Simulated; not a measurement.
# FeO3Ba, HSE06: a self-consistent calculation at fixed positions

Program: an electronic-structure code (development build), plane waves with its own PAW datasets. The cell is strained, with displaced atoms. It was generated, and needn't be a real material.

## Input

Lengths are in Å, energies in eV and positions fractional. Keys for the starting density, mixing and convergence are left out.

```yaml
crystal:
  lattice:
    - [4.075056, -0.012414, 0.072162]
    - [-0.012414, 4.081046, 0.049818]
    - [0.072162, 0.049818, 3.895042]
  atoms:
    - { symbol: Fe, position: [0.476649, 0.528921, 0.497695], spin: 4.0 }
    - { symbol: O, position: [0.496426, 0.474494, 0.967439] }
    - { symbol: O, position: [0.968575, 0.48054, 0.524655] }
    - { symbol: O, position: [0.499317, 0.006804, 0.521552] }
    - { symbol: Ba, position: [0.982184, 0.023414, 0.021744] }
kpoints:
  mp_grid: { grid: [3, 3, 3], shift: [0, 0, 0] }
magnetization:
  spin_polarized: true
scf:
  occupations: { method: fermi_dirac }
hamiltonian:
  pseudopotentials: { kind: paw }
  xc: hse06
basis:
  ecutwfc: 420
```

## Result

The hybrid ran on the mesh above. Its free energy and density were then corrected to a 5×5×5 mesh, by adding the change that a PBE run showed between the two meshes.

- Free energy: -12136.7138 eV per cell, -2427.3428 eV per atom (its zero depends on the PAW datasets)
- Valence electrons: 44
- k-points at the start of the run: 14
- Spin: collinear
- Total spin moment of the cell: about 3.9 μB

Electrons near each atom are the smooth valence density's integral over a sphere (radii in Å: Fe 1.40, O 0.95, Ba 1.40). The spheres may overlap, only waves up to 11 Å⁻¹ are summed, and the values aren't ionic charges. The spin moments are the program's own, from other spheres that don't overlap.

| Atom | Electrons | Spin moment, μB |
|---|---|---|
| Fe 1 | 15.86 | 3.54 |
| O 2 | 5.68 | 0.05 |
| O 3 | 5.64 | -0.01 |
| O 4 | 5.64 | 0.01 |
| Ba 5 | 7.42 | 0.01 |

Long-wave Fourier components of the smooth valence density, as its integral over the cell times exp(-iG·r), in electrons:

| h k l | d, Å | Re | Im |
|---|---|---|---|
| 0 1 0 | 4.080 | -12.3 | -0.17 |
| 1 0 0 | 4.073 | -12.5 | -0.37 |
| 0 0 1 | 3.892 | -12.6 | 1.67 |
| 1 -1 0 | 2.892 | 8.90 | 3.20 |
| 1 1 0 | 2.873 | 9.68 | -0.92 |
| 1 0 1 | 2.866 | 9.49 | -0.11 |
| 0 1 1 | 2.852 | 9.58 | -3.63 |
| 0 1 -1 | 2.781 | 8.93 | -1.14 |
| 1 0 -1 | 2.764 | 9.30 | 2.02 |
| 1 1 1 | 2.361 | 3.08 | 1.27 |
| 1 -1 1 | 2.330 | 3.84 | -3.33 |
| 1 -1 -1 | 2.313 | 3.22 | -1.98 |
| 1 1 -1 | 2.265 | 2.62 | 2.52 |
| 0 2 0 | 2.040 | 17.9 | -1.85 |

This state isn't known to be the ground state. A hybrid can settle in a wrong state on a partly filled d or f shell, so these values are doubtful.
